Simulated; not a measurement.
# Na2O2Cl2H2, PBE: a self-consistent calculation at fixed positions

Program: an electronic-structure code (development build), plane waves with its own PAW datasets. The cell is a known structure type with other elements put in, then strained and with its atoms displaced. It was generated, and needn't be a real material.

## Input

Lengths are in Å, energies in eV and positions fractional. Keys for the starting density, mixing and convergence are left out.

```yaml
crystal:
  lattice:
    - [3.644905, -0.018217, -0.049708]
    - [-1.838228, 3.252058, 0.035591]
    - [-0.138763, 0.034609, 9.942229]
  atoms:
    - { symbol: Na, position: [0.318906, 0.665027, 0.007328] }
    - { symbol: Na, position: [0.632865, 0.325845, 0.507358] }
    - { symbol: O, position: [0.020711, 0.003569, 0.095086] }
    - { symbol: O, position: [0.994194, 0.988754, 0.590649] }
    - { symbol: Cl, position: [0.342226, 0.662552, 0.343852] }
    - { symbol: Cl, position: [0.681242, 0.343172, 0.844365] }
    - { symbol: H, position: [0.995295, 0.001226, 0.177424] }
    - { symbol: H, position: [0.015099, 0.001496, 0.679445] }
kpoints:
  mp_grid: { grid: [6, 6, 2], shift: [0.5, 0.5, 0.5] }
magnetization:
  spin_polarized: false
scf:
  occupations: { method: gaussian, width: 0.2787 }
  lower_state_search: "off"
hamiltonian:
  pseudopotentials: { kind: paw }
  xc: pbe
basis:
  ecutwfc: 420
```

## Result

- Free energy: -6299.0796 eV per cell, -787.3850 eV per atom (its zero depends on the PAW datasets)
- Energy extrapolated to zero smearing: -6298.8853 eV per cell
- Valence electrons: 46
- k-points at the start of the run: 36
- Spin: not polarised

Electrons near each atom are the smooth valence density's integral over a sphere (radii in Å: Na 1.40, O 0.95, Cl 1.28, H 0.66). The spheres may overlap, only waves up to 11 Å⁻¹ are summed, and the values aren't ionic charges.

| Atom | Electrons |
|---|---|
| Na 1 | 8.47 |
| Na 2 | 8.49 |
| O 3 | 5.83 |
| O 4 | 5.78 |
| Cl 5 | 6.08 |
| Cl 6 | 6.08 |
| H 7 | 1.51 |
| H 8 | 1.30 |

Long-wave Fourier components of the smooth valence density, as its integral over the cell times exp(-iG·r), in electrons:

| h k l | d, Å | Re | Im |
|---|---|---|---|
| 0 0 1 | 9.939 | -0.06 | -0.14 |
| 0 0 2 | 4.970 | 14.8 | -2.58 |
| 0 0 3 | 3.313 | -0.40 | 0.08 |
| 0 1 0 | 3.243 | -0.29 | 0.10 |
| 1 -1 0 | 3.190 | 0.51 | -1.27 |
| 1 0 0 | 3.164 | -0.72 | -1.34 |
| 0 1 1 | 3.089 | 4.91 | 7.82 |
| 0 1 -1 | 3.077 | -5.79 | 8.21 |
| 1 -1 -1 | 3.062 | -7.34 | 8.39 |
| 1 0 -1 | 3.033 | 7.85 | -8.39 |
| 1 -1 1 | 3.014 | 3.77 | 7.73 |
| 1 0 1 | 2.997 | -4.04 | -7.97 |
| 0 1 2 | 2.724 | -2.11 | -11.0 |
| 1 -1 -2 | 2.719 | -1.26 | 9.51 |

This state isn't known to be the ground state.
